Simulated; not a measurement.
# GeCu2Se4Cd, PBE +U: a self-consistent calculation at fixed positions

Program: an electronic-structure code (development build), plane waves with its own PAW datasets. The cell is strained, with displaced atoms. It was generated, and needn't be a real material.

## Input

Lengths are in Å, energies in eV and positions fractional. Keys for the starting density, mixing and convergence are left out.

```yaml
crystal:
  lattice:
    - [0.045178, 5.648795, 0.058443]
    - [5.634593, 0.045178, 0.075519]
    - [2.767277, 2.790796, -5.322073]
  atoms:
    - { symbol: Ge, position: [0.463377, 0.477646, 0.04624] }
    - { symbol: Cu, position: [0.237596, 0.760722, 0.488544], spin: 1, spin_axis: [-0.43362, -0.84728, -0.30673] }
    - { symbol: Cu, position: [0.731554, 0.250302, 0.516333], spin: 1, spin_axis: [0.02185, 0.14767, 0.98879] }
    - { symbol: Se, position: [0.443488, 0.415169, 0.702071] }
    - { symbol: Se, position: [0.619208, 0.133398, 0.261428] }
    - { symbol: Se, position: [0.834246, 0.860014, 0.754821] }
    - { symbol: Se, position: [0.12359, 0.57142, 0.284176] }
    - { symbol: Cd, position: [0.990249, 0.982856, 0.99873] }
kpoints:
  mp_grid: { grid: [4, 4, 4], shift: [0.0, 0.5, 0.5] }
magnetization:
  noncollinear: true
  spin_orbit: false
scf:
  occupations: { method: fermi_dirac }
hamiltonian:
  pseudopotentials: { kind: paw }
  xc: pbe
  hubbard:
    projectors: all-electron-ortho-atomic
    sites: [{ species: Cu, l: d, u_eff: 4.7 }]
basis:
  ecutwfc: 420
```

## Result

- Free energy: -47676.2912 eV per cell, -5959.5364 eV per atom (its zero depends on the PAW datasets)
- Energy extrapolated to zero smearing: -47676.2908 eV per cell
- Valence electrons: 136
- k-points at the start of the run: 64
- Spin: spinor wavefunctions, with every site's spin moment under 0.01 μB

Electrons near each atom are the smooth valence density's integral over a sphere (radii in Å: Ge 1.40, Cu 1.40, Se 1.40, Cd 1.40). The spheres may overlap, only waves up to 11 Å⁻¹ are summed, and the values aren't ionic charges.

| Atom | Electrons |
|---|---|
| Ge 1 | 13.30 |
| Cu 2 | 18.65 |
| Cu 3 | 19.18 |
| Se 4 | 15.34 |
| Se 5 | 15.24 |
| Se 6 | 15.22 |
| Se 7 | 15.41 |
| Cd 8 | 18.82 |

Eigenvalues of the Hubbard occupation matrices (spin and orbital together):

- Cu 2 3d: 0.98 0.98 0.99 0.99 0.99 0.99 0.99 0.99 0.99 0.99
- Cu 3 3d: 0.97 0.97 0.98 0.98 0.99 0.99 0.99 0.99 0.99 0.99

Long-wave Fourier components of the smooth valence density, as its integral over the cell times exp(-iG·r), in electrons:

| h k l | d, Å | Re | Im |
|---|---|---|---|
| 0 0 1 | 5.387 | -13.3 | -2.95 |
| 0 1 0 | 5.047 | 0.02 | -0.52 |
| 1 0 0 | 5.044 | -1.45 | 5.08 |
| 1 0 1 | 4.960 | -1.89 | -0.01 |
| 0 1 1 | 4.938 | 4.49 | 5.82 |
| 1 1 1 | 4.019 | -4.71 | 3.39 |
| 1 -1 0 | 3.957 | -5.30 | -1.25 |
| 1 1 0 | 3.275 | 53.1 | 49.9 |
| 1 -1 1 | 3.196 | 56.2 | 44.5 |
| 1 -1 -1 | 3.183 | 50.2 | -36.2 |
| 1 1 2 | 3.171 | 52.6 | -42.9 |
| 0 1 -1 | 3.065 | 12.5 | -1.46 |
| 1 0 -1 | 3.059 | 16.4 | 2.76 |
| 1 0 2 | 3.003 | 12.1 | 6.20 |

This state isn't known to be the ground state.
